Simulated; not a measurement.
# PdLi2O2, r2SCAN: a self-consistent calculation at fixed positions

Program: an electronic-structure code (development build), plane waves with its own PAW datasets. The cell is a slab in vacuum. It was generated, and needn't be a real material.

## Input

Lengths are in Å, energies in eV and positions fractional. Keys for the starting density, mixing and convergence are left out.

```yaml
crystal:
  lattice:
    - [2.931456, 0.0, 0.0]
    - [-0.018108, 3.700604, 0.0]
    - [0.0, 0.0, 20.36607195]
  atoms:
    - { symbol: Pd, position: [0.436499, 0.403712, 0.57816337] }
    - { symbol: Li, position: [0.427197, 0.421333, 0.46387933] }
    - { symbol: Li, position: [0.952248, 0.919808, 0.48180814] }
    - { symbol: O, position: [0.962719, 0.421356, 0.51488255] }
    - { symbol: O, position: [0.432145, 0.943697, 0.42183663] }
kpoints:
  mp_grid: { grid: [6, 5, 1], shift: [0.0, 0.5, 0.0] }
magnetization:
  spin_polarized: false
scf:
  occupations: { method: fermi_dirac }
hamiltonian:
  pseudopotentials: { kind: paw }
  xc: r2scan
basis:
  ecutwfc: 500
```

## Result

- Free energy: -8530.4179 eV per cell, -1706.0836 eV per atom (its zero depends on the PAW datasets)
- Energy extrapolated to zero smearing: -8530.3465 eV per cell
- Valence electrons: 36
- k-points at the start of the run: 16
- Spin: not polarised

Electrons near each atom are the smooth valence density's integral over a sphere (radii in Å: Pd 1.40, Li 1.40, O 0.95). The spheres may overlap, only waves up to 11 Å⁻¹ are summed, and the values aren't ionic charges.

| Atom | Electrons |
|---|---|
| Pd 1 | 17.45 |
| Li 2 | 4.44 |
| Li 3 | 3.93 |
| O 4 | 5.78 |
| O 5 | 5.44 |

Long-wave Fourier components of the smooth valence density, as its integral over the cell times exp(-iG·r), in electrons:

| h k l | d, Å | Re | Im |
|---|---|---|---|
| 0 0 1 | 20.366 | -32.7 | 5.03 |
| 0 0 2 | 10.183 | 23.8 | -8.54 |
| 0 0 3 | 6.789 | -12.1 | 9.60 |
| 0 0 4 | 5.091 | 0.72 | -8.13 |
| 0 0 5 | 4.073 | 7.47 | 4.83 |
| 0 1 0 | 3.701 | -10.5 | -8.10 |
| 0 1 1 | 3.641 | 14.1 | -0.14 |
| 0 1 -1 | 3.641 | 5.24 | 14.8 |
| 0 1 2 | 3.478 | -15.0 | 7.66 |
| 0 1 -2 | 3.478 | 0.28 | -18.2 |
| 0 0 6 | 3.394 | -11.1 | -0.85 |
| 0 1 3 | 3.249 | 13.1 | -12.5 |
| 0 1 -3 | 3.249 | -4.61 | 17.6 |
| 0 1 4 | 2.994 | -9.16 | 13.7 |

This state isn't known to be the ground state.
